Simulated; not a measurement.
# HfPtRu2Pd6, r2SCAN: a self-consistent calculation at fixed positions

Program: an electronic-structure code (development build), plane waves with its own PAW datasets. The cell is a stack of two films. It was generated, and needn't be a real material.

## Input

Lengths are in Å, energies in eV and positions fractional. Keys for the starting density, mixing and convergence are left out.

```yaml
crystal:
  lattice:
    - [4.171528, -0.004839, -0.0016]
    - [0.004061, -3.491761, 0.010832]
    - [-0.004131, -0.033326, 10.744687]
  atoms:
    - { symbol: Hf, position: [0.539493, 0.853169, 0.110317] }
    - { symbol: Pt, position: [0.032425, 0.35852, 0.107873] }
    - { symbol: Ru, position: [0.947062, 0.067648, 0.885878] }
    - { symbol: Ru, position: [0.452093, 0.558383, 0.518716] }
    - { symbol: Pd, position: [0.447578, 0.069277, 0.354443] }
    - { symbol: Pd, position: [0.946257, 0.56378, 0.351347] }
    - { symbol: Pd, position: [0.951202, 0.55986, 0.704141] }
    - { symbol: Pd, position: [0.45501, 0.051637, 0.702506] }
    - { symbol: Pd, position: [0.458189, 0.569392, 0.874879] }
    - { symbol: Pd, position: [0.948351, 0.05361, 0.5342] }
kpoints:
  mp_grid: { grid: [4, 5, 2], shift: [0.0, 0.0, 0.5] }
magnetization:
  spin_polarized: false
scf:
  occupations: { method: cold, width: 0.0192 }
  lower_state_search: "off"
hamiltonian:
  pseudopotentials: { kind: paw }
  xc: r2scan
basis:
  ecutwfc: 500
```

## Result

- Free energy: -81964.3638 eV per cell, -8196.4364 eV per atom (its zero depends on the PAW datasets)
- Energy extrapolated to zero smearing: -81964.3639 eV per cell
- Valence electrons: 184
- k-points at the start of the run: 20
- Spin: not polarised

Electrons near each atom are the smooth valence density's integral over a sphere (radii in Å: Hf 1.40, Pt 1.40, Ru 1.40, Pd 1.40). The spheres may overlap, only waves up to 11 Å⁻¹ are summed, and the values aren't ionic charges.

| Atom | Electrons |
|---|---|
| Hf 1 | 23.90 |
| Pt 2 | 17.17 |
| Ru 3 | 15.06 |
| Ru 4 | 15.24 |
| Pd 5 | 17.52 |
| Pd 6 | 17.41 |
| Pd 7 | 17.61 |
| Pd 8 | 17.60 |
| Pd 9 | 17.52 |
| Pd 10 | 17.63 |

Long-wave Fourier components of the smooth valence density, as its integral over the cell times exp(-iG·r), in electrons:

| h k l | d, Å | Re | Im |
|---|---|---|---|
| 0 0 1 | 10.745 | -6.61 | 6.56 |
| 0 0 2 | 5.372 | 1.99 | -4.85 |
| 1 0 0 | 4.171 | -6.95 | 3.96 |
| 1 0 -1 | 3.890 | -7.94 | -2.19 |
| 1 0 1 | 3.888 | -6.38 | 4.51 |
| 0 0 3 | 3.582 | -6.36 | -23.8 |
| 0 1 0 | 3.492 | 4.01 | 6.35 |
| 0 1 1 | 3.327 | 2.06 | 2.76 |
| 0 1 -1 | 3.315 | -2.49 | 7.45 |
| 1 0 -2 | 3.296 | -1.82 | -0.41 |
| 1 0 2 | 3.294 | 4.03 | 2.33 |
| 0 1 2 | 2.936 | 7.40 | -8.71 |
| 0 1 -2 | 2.919 | -0.87 | 7.70 |
| 1 0 -3 | 2.718 | 5.58 | -8.81 |

This state isn't known to be the ground state.
